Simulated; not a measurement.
# Ti2As2Si2, a composed functional: a self-consistent calculation at fixed positions

Program: an electronic-structure code (development build), plane waves with its own PAW datasets. The cell is a known structure type with other elements put in, then strained and with its atoms displaced. It was generated, and needn't be a real material.

## Input

Lengths are in Å, energies in eV and positions fractional. Keys for the starting density, mixing and convergence are left out.

```yaml
crystal:
  lattice:
    - [-0.025543, 4.620831, -0.01511]
    - [3.193041, -0.017387, 0.002108]
    - [1.579976, 2.320137, -5.64575]
  atoms:
    - { symbol: Ti, position: [0.107581, 0.586527, 0.773505] }
    - { symbol: Ti, position: [0.877229, 0.370214, 0.214621] }
    - { symbol: As, position: [0.249762, 0.01892, 0.999604] }
    - { symbol: As, position: [0.730161, 0.989141, 0.020736] }
    - { symbol: Si, position: [0.294817, 0.308211, 0.404338] }
    - { symbol: Si, position: [0.696922, 0.690099, 0.601226] }
kpoints:
  mp_grid: { grid: [4, 6, 3], shift: [0.0, 0.0, 0.0] }
magnetization:
  spin_polarized: false
scf:
  occupations: { method: tetrahedron }
  lower_state_search: "off"
hamiltonian:
  pseudopotentials: { kind: paw }
  xc: { exchange: { b88: 0.42, slater: 0.58 }, correlation: pbe }
basis:
  ecutwfc: 420
```

## Result

- Free energy: -15728.0060 eV per cell, -2621.3343 eV per atom (its zero depends on the PAW datasets)
- Valence electrons: 62
- k-points at the start of the run: 38
- Spin: not polarised

Electrons near each atom are the smooth valence density's integral over a sphere (radii in Å: Ti 1.40, As 1.40, Si 1.40). The spheres may overlap, only waves up to 11 Å⁻¹ are summed, and the values aren't ionic charges.

| Atom | Electrons |
|---|---|
| Ti 1 | 11.91 |
| Ti 2 | 12.14 |
| As 3 | 15.03 |
| As 4 | 15.11 |
| Si 5 | 3.31 |
| Si 6 | 3.28 |

Long-wave Fourier components of the smooth valence density, as its integral over the cell times exp(-iG·r), in electrons:

| h k l | d, Å | Re | Im |
|---|---|---|---|
| 0 0 1 | 5.639 | 25.5 | -1.46 |
| 1 0 1 | 4.285 | 13.4 | 1.24 |
| 1 0 0 | 4.266 | 11.1 | 0.54 |
| 0 1 0 | 3.073 | 7.83 | -2.16 |
| 0 1 1 | 3.071 | 8.43 | -3.83 |
| 1 0 2 | 2.925 | -3.52 | -0.97 |
| 1 0 -1 | 2.907 | -8.30 | -0.29 |
| 0 0 2 | 2.820 | 6.48 | -3.48 |
| 1 -1 0 | 2.640 | -11.2 | 1.26 |
| 1 1 1 | 2.613 | -13.1 | -2.86 |
| 0 1 -1 | 2.435 | 23.4 | 1.22 |
| 0 1 2 | 2.432 | 23.5 | -1.37 |
| 1 -1 1 | 2.396 | -1.71 | 0.21 |
| 1 -1 -1 | 2.387 | -2.92 | 0.10 |

This state isn't known to be the ground state.
